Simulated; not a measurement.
# Ag2Tm2S4, r2SCAN: a self-consistent calculation at fixed positions

Program: an electronic-structure code (development build), plane waves with its own PAW datasets. The cell is a known structure type with other elements put in, at an estimated volume. It was generated, and needn't be a real material.

## Input

Lengths are in Å, energies in eV and positions fractional. Keys for the starting density, mixing and convergence are left out.

```yaml
crystal:
  lattice:
    - [0.0, 5.401215, 0.0]
    - [5.401215, 0.0, 0.0]
    - [2.700607, 2.700607, -5.95132]
  atoms:
    - { symbol: Ag, position: [0.02, 0.02, 0.96] }
    - { symbol: Ag, position: [0.77, 0.27, 0.46] }
    - { symbol: Tm, position: [0.52, 0.52, 0.96] }
    - { symbol: Tm, position: [0.27, 0.77, 0.46] }
    - { symbol: S, position: [0.21, 0.21, 0.58] }
    - { symbol: S, position: [0.96, 0.46, 0.08] }
    - { symbol: S, position: [0.75, 0.75, 0.5] }
    - { symbol: S, position: [0.5, 0.0, 0.0] }
kpoints:
  mp_grid: { grid: [4, 4, 3], shift: [0.5, 0.5, 0.0] }
magnetization:
  spin_polarized: false
scf:
  occupations: { method: fermi_dirac }
  lower_state_search: standard
hamiltonian:
  pseudopotentials: { kind: paw }
  xc: r2scan
basis:
  ecutwfc: 500
```

## Result

- Free energy: -44684.5277 eV per cell, -5585.5660 eV per atom (its zero depends on the PAW datasets)
- Energy extrapolated to zero smearing: -44684.1680 eV per cell
- Valence electrons: 108
- k-points at the start of the run: 16
- Spin: not polarised

Electrons near each atom are the smooth valence density's integral over a sphere (radii in Å: Ag 1.40, Tm 1.40, S 1.32). The spheres may overlap, only waves up to 11 Å⁻¹ are summed, and the values aren't ionic charges.

| Atom | Electrons |
|---|---|
| Ag 1 | 18.07 |
| Ag 2 | 18.07 |
| Tm 3 | 20.77 |
| Tm 4 | 20.77 |
| S 5 | 5.46 |
| S 6 | 5.46 |
| S 7 | 5.40 |
| S 8 | 5.40 |

Long-wave Fourier components of the smooth valence density, as the integral over the cell of the density times exp(-iG·r), in electrons:

| h k l | d, Å | Re | Im |
|---|---|---|---|
| 0 1 0 | 4.918 | -1.55 | 2.65 |
| 0 1 1 | 4.918 | -1.55 | -2.65 |
| 1 0 0 | 4.918 | -2.65 | -1.55 |
| 1 0 1 | 4.918 | -2.65 | 1.55 |
| 1 1 2 | 3.214 | 46.1 | 17.7 |
| 1 1 0 | 3.214 | 46.1 | -17.7 |
| 1 -1 1 | 3.214 | 46.1 | 17.7 |
| 1 -1 -1 | 3.214 | 46.1 | -17.7 |
| 0 1 2 | 3.198 | -5.28 | 4.57 |
| 0 1 -1 | 3.198 | -5.28 | -4.57 |
| 1 0 2 | 3.198 | -4.57 | -5.28 |
| 1 0 -1 | 3.198 | -4.57 | 5.28 |
| 0 0 2 | 2.976 | 57.7 | 22.8 |
| 0 2 1 | 2.701 | 61.5 | 0.00 |

This state isn't known to be the ground state. Spin polarisation was switched off, and a magnetic state may lie much lower.
